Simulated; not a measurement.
# Zn2Al4O8, revPBE: a self-consistent calculation at fixed positions

Program: an electronic-structure code (development build), plane waves with its own PAW datasets. The cell matches entry 9006205 of the Crystallography Open Database, at 1.006 times its volume per atom.

## Input

Lengths are in Å, energies in eV and positions fractional. Keys for the starting density, mixing and convergence are left out.

```yaml
crystal:
  lattice:
    - [0.0, 4.05204246, 4.05204246]
    - [4.05204246, 0.0, 4.05204246]
    - [4.05204246, 4.05204246, 0.0]
  atoms:
    - { symbol: Zn, position: [0.125, 0.125, 0.125] }
    - { symbol: Zn, position: [0.875, 0.875, 0.875] }
    - { symbol: Al, position: [0.5, 0.5, 0.5] }
    - { symbol: Al, position: [0.0, 0.5, 0.5] }
    - { symbol: Al, position: [0.5, 0.5, 0.0] }
    - { symbol: Al, position: [0.5, 0.0, 0.5] }
    - { symbol: O, position: [0.2633, 0.2633, 0.2633] }
    - { symbol: O, position: [0.2899, 0.7367, 0.7367] }
    - { symbol: O, position: [0.2633, 0.2633, 0.7101] }
    - { symbol: O, position: [0.7367, 0.2899, 0.7367] }
    - { symbol: O, position: [0.7101, 0.2633, 0.2633] }
    - { symbol: O, position: [0.7367, 0.7367, 0.7367] }
    - { symbol: O, position: [0.2633, 0.7101, 0.2633] }
    - { symbol: O, position: [0.7367, 0.7367, 0.2899] }
kpoints:
  mp_grid: { grid: [4, 4, 4], shift: [0.0, 0.0, 0.0] }
magnetization:
  spin_polarized: false
scf:
  occupations: { method: fermi_dirac }
  lower_state_search: "off"
hamiltonian:
  pseudopotentials: { kind: paw }
  xc: revpbe
basis:
  ecutwfc: 420
```

## Result

- Free energy: -13369.8076 eV per cell, -954.9863 eV per atom (its zero depends on the PAW datasets)
- Energy extrapolated to zero smearing: -13369.8076 eV per cell
- Valence electrons: 84
- k-points at the start of the run: 8
- Spin: not polarised

Electrons near each atom are the smooth valence density's integral over a sphere (radii in Å: Zn 1.40, Al 1.40, O 0.95). The spheres may overlap, only waves up to 11 Å⁻¹ are summed, and the values aren't ionic charges.

| Atom | Electrons |
|---|---|
| Zn 1 | 11.98 |
| Zn 2 | 11.98 |
| Al 3 | 3.72 |
| Al 4 | 3.72 |
| Al 5 | 3.72 |
| Al 6 | 3.72 |
| O 7 | 5.87 |
| O 8 | 5.87 |
| O 9 | 5.87 |
| O 10 | 5.87 |
| O 11 | 5.87 |
| O 12 | 5.87 |
| O 13 | 5.87 |
| O 14 | 5.87 |

Long-wave Fourier components of the smooth valence density, as its integral over the cell times exp(-iG·r), in electrons:

| h k l | d, Å | Re | Im |
|---|---|---|---|
| 0 0 1 | 4.679 | 5.96 | 0.00 |
| 0 1 0 | 4.679 | 5.96 | 0.00 |
| 1 0 0 | 4.679 | 5.96 | 0.00 |
| 1 1 1 | 4.679 | -5.96 | 0.00 |
| 1 2 1 | 2.865 | -17.4 | 0.00 |
| 2 1 1 | 2.865 | -17.4 | 0.00 |
| 0 1 -1 | 2.865 | 17.4 | 0.00 |
| 1 0 -1 | 2.865 | 17.4 | 0.00 |
| 1 1 2 | 2.865 | -17.4 | 0.00 |
| 1 -1 0 | 2.865 | 17.4 | 0.00 |
| 0 1 2 | 2.443 | -9.46 | 0.00 |
| 0 2 1 | 2.443 | -9.46 | 0.00 |
| 1 0 2 | 2.443 | -9.46 | 0.00 |
| 1 1 -1 | 2.443 | 9.46 | 0.00 |

This state isn't known to be the ground state.
